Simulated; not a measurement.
# Cr2P2, r2SCAN +U: a self-consistent calculation at fixed positions

Program: an electronic-structure code (development build), plane waves with its own PAW datasets. The cell is a known structure type with other elements put in, at an estimated volume. It was generated, and needn't be a real material.

## Input

Lengths are in Å, energies in eV and positions fractional. Keys for the starting density, mixing and convergence are left out.

```yaml
crystal:
  lattice:
    - [2.68369652, 2.68369652, 0.0]
    - [-2.68369652, 2.68369652, 0.0]
    - [0.0, 0.0, 5.36739304]
  atoms:
    - { symbol: Cr, position: [0.0, 0.0, 0.0], spin: 2.1 }
    - { symbol: Cr, position: [0.5, 0.5, 0.5], spin: -2.1 }
    - { symbol: P, position: [0.5, 0.0, 0.25] }
    - { symbol: P, position: [0.0, 0.5, 0.75] }
  symmetry: { detect: false, time_reversal: true }
kpoints:
  mp_grid: { grid: [5, 5, 4], shift: [0.0, 0.0, 0.5] }
magnetization:
  spin_polarized: true
scf:
  occupations: { method: fermi_dirac }
hamiltonian:
  pseudopotentials: { kind: paw }
  xc: r2scan
  hubbard:
    projectors: all-electron-ortho-atomic
    sites: [{ species: Cr, l: d, u_eff: 2.53 }]
basis:
  ecutwfc: 500
```

## Result

- Free energy: -8281.3211 eV per cell, -2070.3303 eV per atom (its zero depends on the PAW datasets)
- Energy extrapolated to zero smearing: -8281.2958 eV per cell
- Valence electrons: 38
- k-points at the start of the run: 50
- Spin: collinear
- Total spin moment of the cell: about -6.0 μB

Electrons near each atom are the smooth valence density's integral over a sphere (radii in Å: Cr 1.40, P 1.39). The spheres may overlap, only waves up to 11 Å⁻¹ are summed, and the values aren't ionic charges. The spin moments are the program's own, from other spheres that don't overlap.

| Atom | Electrons | Spin moment, μB |
|---|---|---|
| Cr 1 | 13.44 | -3.13 |
| Cr 2 | 13.44 | -3.13 |
| P 3 | 4.83 | 0.43 |
| P 4 | 4.83 | 0.43 |

Long-wave Fourier components of the smooth valence density, as the integral over the cell of the density times exp(-iG·r), in electrons:

| h k l | d, Å | Re | Im |
|---|---|---|---|
| 0 1 1 | 3.099 | 19.1 | -3.93 |
| 0 1 -1 | 3.099 | 19.1 | 3.93 |
| 1 0 1 | 3.099 | 19.1 | 3.93 |
| 1 0 -1 | 3.099 | 19.1 | -3.93 |
| 0 0 2 | 2.684 | 14.7 | 0.00 |
| 1 1 0 | 2.684 | 14.7 | 0.00 |
| 1 -1 0 | 2.684 | 14.7 | 0.00 |
| 0 2 0 | 1.898 | 12.9 | 0.00 |
| 1 1 2 | 1.898 | 13.0 | 0.00 |
| 1 1 -2 | 1.898 | 13.0 | 0.00 |
| 1 -1 2 | 1.898 | 13.0 | 0.00 |
| 1 -1 -2 | 1.898 | 13.0 | 0.00 |
| 2 0 0 | 1.898 | 12.9 | 0.00 |
| 0 1 3 | 1.618 | 10.2 | -0.35 |

This state isn't known to be the ground state.
